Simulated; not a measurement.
# S4Bi4Cl4, r2SCAN: a self-consistent calculation at fixed positions

Program: an electronic-structure code (development build), plane waves with its own PAW datasets. The cell is strained, with displaced atoms. It was generated, and needn't be a real material.

## Input

Lengths are in Å, energies in eV and positions fractional. Keys for the starting density, mixing and convergence are left out.

```yaml
crystal:
  lattice:
    - [7.895649, 0.000652, 0.034533]
    - [0.000336, 3.99405, -0.112681]
    - [0.044519, -0.281793, 10.110347]
  atoms:
    - { symbol: S, position: [0.841355, 0.202946, 0.948961] }
    - { symbol: S, position: [0.678397, 0.745203, 0.41528] }
    - { symbol: S, position: [0.279824, 0.202221, 0.549812] }
    - { symbol: S, position: [0.170875, 0.796235, 0.086807] }
    - { symbol: Bi, position: [0.140148, 0.254823, 0.847009] }
    - { symbol: Bi, position: [0.359226, 0.808749, 0.375871] }
    - { symbol: Bi, position: [0.636389, 0.258869, 0.620462] }
    - { symbol: Bi, position: [0.860759, 0.77373, 0.127908] }
    - { symbol: Cl, position: [0.530449, 0.256861, 0.239293] }
    - { symbol: Cl, position: [0.998601, 0.742375, 0.690514] }
    - { symbol: Cl, position: [0.002947, 0.18335, 0.29126] }
    - { symbol: Cl, position: [0.480147, 0.733236, 0.814628] }
kpoints:
  mp_grid: { grid: [3, 5, 2], shift: [0.0, 0.0, 0.0] }
magnetization:
  spin_polarized: false
scf:
  occupations: { method: fermi_dirac, width: 0.0209 }
  lower_state_search: "off"
hamiltonian:
  pseudopotentials: { kind: paw }
  xc: r2scan
basis:
  ecutwfc: 500
```

## Result

- Free energy: -57607.7135 eV per cell, -4800.6428 eV per atom (its zero depends on the PAW datasets)
- Energy extrapolated to zero smearing: -57607.7135 eV per cell
- Valence electrons: 112
- k-points at the start of the run: 16
- Spin: not polarised

Electrons near each atom are the smooth valence density's integral over a sphere (radii in Å: S 1.32, Bi 1.40, Cl 1.28). The spheres may overlap, only waves up to 11 Å⁻¹ are summed, and the values aren't ionic charges.

| Atom | Electrons |
|---|---|
| S 1 | 5.35 |
| S 2 | 5.22 |
| S 3 | 5.33 |
| S 4 | 5.23 |
| Bi 5 | 12.53 |
| Bi 6 | 12.76 |
| Bi 7 | 12.48 |
| Bi 8 | 12.75 |
| Cl 9 | 6.25 |
| Cl 10 | 6.20 |
| Cl 11 | 6.26 |
| Cl 12 | 6.16 |

Long-wave Fourier components of the smooth valence density, as its integral over the cell times exp(-iG·r), in electrons:

| h k l | d, Å | Re | Im |
|---|---|---|---|
| 0 0 1 | 10.098 | -3.38 | -1.93 |
| 1 0 0 | 7.895 | 2.13 | -0.64 |
| 1 0 1 | 6.247 | 25.8 | 3.21 |
| 1 0 -1 | 6.194 | 19.1 | 0.71 |
| 0 0 2 | 5.049 | -9.97 | 1.60 |
| 1 0 2 | 4.271 | 19.7 | -3.64 |
| 1 0 -2 | 4.237 | -22.5 | 7.55 |
| 0 1 0 | 3.989 | 8.38 | -0.15 |
| 2 0 0 | 3.948 | 2.05 | -1.95 |
| 0 1 -1 | 3.784 | -17.1 | 8.49 |
| 2 0 1 | 3.688 | 21.2 | 3.70 |
| 2 0 -1 | 3.666 | -18.5 | 2.86 |
| 0 1 1 | 3.641 | 14.8 | -3.55 |
| 1 1 0 | 3.561 | 2.09 | -2.90 |

This state isn't known to be the ground state.
